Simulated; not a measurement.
# Sb3Ti2Cu, a composed functional: a self-consistent calculation at fixed positions

Program: an electronic-structure code (development build), plane waves with its own PAW datasets. The cell is strained, with displaced atoms. It was generated, and needn't be a real material.

## Input

Lengths are in Å, energies in eV and positions fractional. Keys for the starting density, mixing and convergence are left out.

```yaml
crystal:
  lattice:
    - [3.889655, 0.036653, -0.026924]
    - [0.036653, 3.915909, -0.01628]
    - [-0.059316, -0.035867, 8.956939]
  atoms:
    - { symbol: Sb, position: [0.997742, 0.493795, 0.39056] }
    - { symbol: Sb, position: [0.538378, 0.982652, 0.612486] }
    - { symbol: Ti, position: [0.992598, 0.53628, 0.736406], spin: 1.0 }
    - { symbol: Ti, position: [0.463964, 0.933994, 0.265658], spin: -1.0 }
    - { symbol: Sb, position: [0.496823, 0.500502, 0.010619] }
    - { symbol: Cu, position: [0.990094, 0.940609, 0.994481], spin: 1.0 }
kpoints:
  mp_grid: { grid: [5, 5, 2], shift: [0, 0, 0] }
magnetization:
  spin_polarized: true
scf:
  occupations: { method: fermi_dirac }
hamiltonian:
  pseudopotentials: { kind: paw }
  xc:
    exchange: pbe
    correlation: pbe
    exx: { coeff: 0.33, omega: 0.329 }
basis:
  ecutwfc: 420
```

## Result

- Free energy: -31093.0233 eV per cell, -5182.1706 eV per atom (its zero depends on the PAW datasets)
- Energy extrapolated to zero smearing: -31092.9739 eV per cell
- Valence electrons: 88
- k-points at the start of the run: 26
- Spin: collinear
- Total spin moment of the cell: about 1.7 μB

Electrons near each atom are the smooth valence density's integral over a sphere (radii in Å: Sb 1.40, Ti 1.40, Cu 1.40). The spheres may overlap, only waves up to 11 Å⁻¹ are summed, and the values aren't ionic charges. The spin moments are the program's own, from other spheres that don't overlap.

| Atom | Electrons | Spin moment, μB |
|---|---|---|
| Sb 1 | 13.10 | -0.06 |
| Sb 2 | 13.13 | -0.06 |
| Ti 3 | 10.57 | 0.93 |
| Ti 4 | 10.57 | 0.63 |
| Sb 5 | 13.16 | -0.04 |
| Cu 6 | 18.48 | 0.00 |

Long-wave Fourier components of the smooth valence density, as its integral over the cell times exp(-iG·r), in electrons:

| h k l | d, Å | Re | Im |
|---|---|---|---|
| 0 0 1 | 8.956 | 8.82 | -0.07 |
| 0 0 2 | 4.478 | 13.9 | -0.24 |
| 0 1 0 | 3.915 | 3.73 | 12.2 |
| 1 0 0 | 3.889 | 5.92 | 1.97 |
| 0 1 -1 | 3.598 | 4.30 | 5.87 |
| 1 0 -1 | 3.585 | 9.01 | -5.44 |
| 0 1 1 | 3.577 | 4.86 | 3.62 |
| 1 0 1 | 3.550 | 1.54 | 3.37 |
| 0 0 3 | 2.985 | 35.9 | -0.58 |
| 0 1 -2 | 2.959 | 4.31 | 13.6 |
| 1 0 -2 | 2.956 | 3.65 | -14.3 |
| 0 1 2 | 2.936 | 5.57 | -11.6 |
| 1 0 2 | 2.917 | 8.17 | 18.6 |
| 1 1 0 | 2.785 | -7.43 | 3.93 |

This state isn't known to be the ground state.
